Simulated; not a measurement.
# Si2DyAu2, PBE +U: a self-consistent calculation at fixed positions

Program: an electronic-structure code (development build), plane waves with its own PAW datasets. The cell is strained, with displaced atoms. It was generated, and needn't be a real material.

## Input

Lengths are in Å, energies in eV and positions fractional. Keys for the starting density, mixing and convergence are left out.

```yaml
crystal:
  lattice:
    - [-0.076007, 4.140625, 0.1093]
    - [4.415329, -0.076007, -0.116726]
    - [2.310103, 1.900802, -5.162725]
  atoms:
    - { symbol: Si, position: [0.393929, 0.412072, 0.227514], spin: 0.0 }
    - { symbol: Si, position: [0.618104, 0.597382, 0.777957], spin: 0.0 }
    - { symbol: Dy, position: [0.016958, 0.002163, 0.99353], spin: 5.0 }
    - { symbol: Au, position: [0.75725, 0.264176, 0.494069], spin: 0.0 }
    - { symbol: Au, position: [0.228125, 0.75669, 0.509507], spin: 0.0 }
kpoints:
  mp_grid: { grid: [5, 5, 4], shift: [0.0, 0.0, 0.0] }
magnetization:
  spin_polarized: true
scf:
  occupations: { method: tetrahedron }
hamiltonian:
  pseudopotentials: { kind: paw }
  xc: pbe
  hubbard:
    projectors: all-electron-ortho-atomic
    sites: [{ species: Dy, l: f, u_eff: 5.37 }]
basis:
  ecutwfc: 420
```

## Result

- Free energy: -38177.5702 eV per cell, -7635.5140 eV per atom (its zero depends on the PAW datasets)
- Valence electrons: 66
- k-points at the start of the run: 51
- Spin: collinear
- Total spin moment of the cell: about 5.0 μB

Electrons near each atom are the smooth valence density's integral over a sphere (radii in Å: Si 1.40, Dy 1.40, Au 1.40). The spheres may overlap, only waves up to 11 Å⁻¹ are summed, and the values aren't ionic charges. The spin moments are the program's own, from other spheres that don't overlap.

| Atom | Electrons | Spin moment, μB |
|---|---|---|
| Si 1 | 3.59 | -0.01 |
| Si 2 | 3.58 | -0.01 |
| Dy 3 | 17.64 | 5.02 |
| Au 4 | 18.04 | -0.01 |
| Au 5 | 18.04 | -0.01 |

Eigenvalues of the Hubbard occupation matrices (spin up; spin down):

- Dy 3 4f: 1.00 1.00 1.00 1.00 1.00 1.00 1.00; 0.00 0.01 0.01 0.02 0.02 1.00 1.00

Long-wave Fourier components of the smooth valence density, as its integral over the cell times exp(-iG·r), in electrons:

| h k l | d, Å | Re | Im |
|---|---|---|---|
| 0 0 1 | 5.149 | -14.5 | 1.01 |
| 0 1 1 | 4.132 | 11.6 | 0.60 |
| 0 1 0 | 3.978 | 10.8 | -0.06 |
| 1 0 0 | 3.906 | 14.2 | -1.34 |
| 1 0 1 | 3.772 | 10.4 | -0.85 |
| 1 -1 0 | 3.068 | -8.84 | -3.87 |
| 1 1 1 | 2.967 | -8.86 | -0.45 |
| 0 1 2 | 2.780 | 14.3 | 0.60 |
| 1 -1 -1 | 2.725 | 32.6 | 1.06 |
| 1 0 -1 | 2.709 | 9.13 | -1.88 |
| 0 1 -1 | 2.642 | 13.2 | -0.70 |
| 1 0 2 | 2.578 | 11.4 | -0.32 |
| 0 0 2 | 2.574 | 29.7 | 0.49 |
| 1 1 0 | 2.572 | 31.1 | -1.72 |

A later search on this cell and these settings reached a lower state, so the state above isn't the ground state. An open f shell has many self-consistent states, and a run often ends in a higher one.
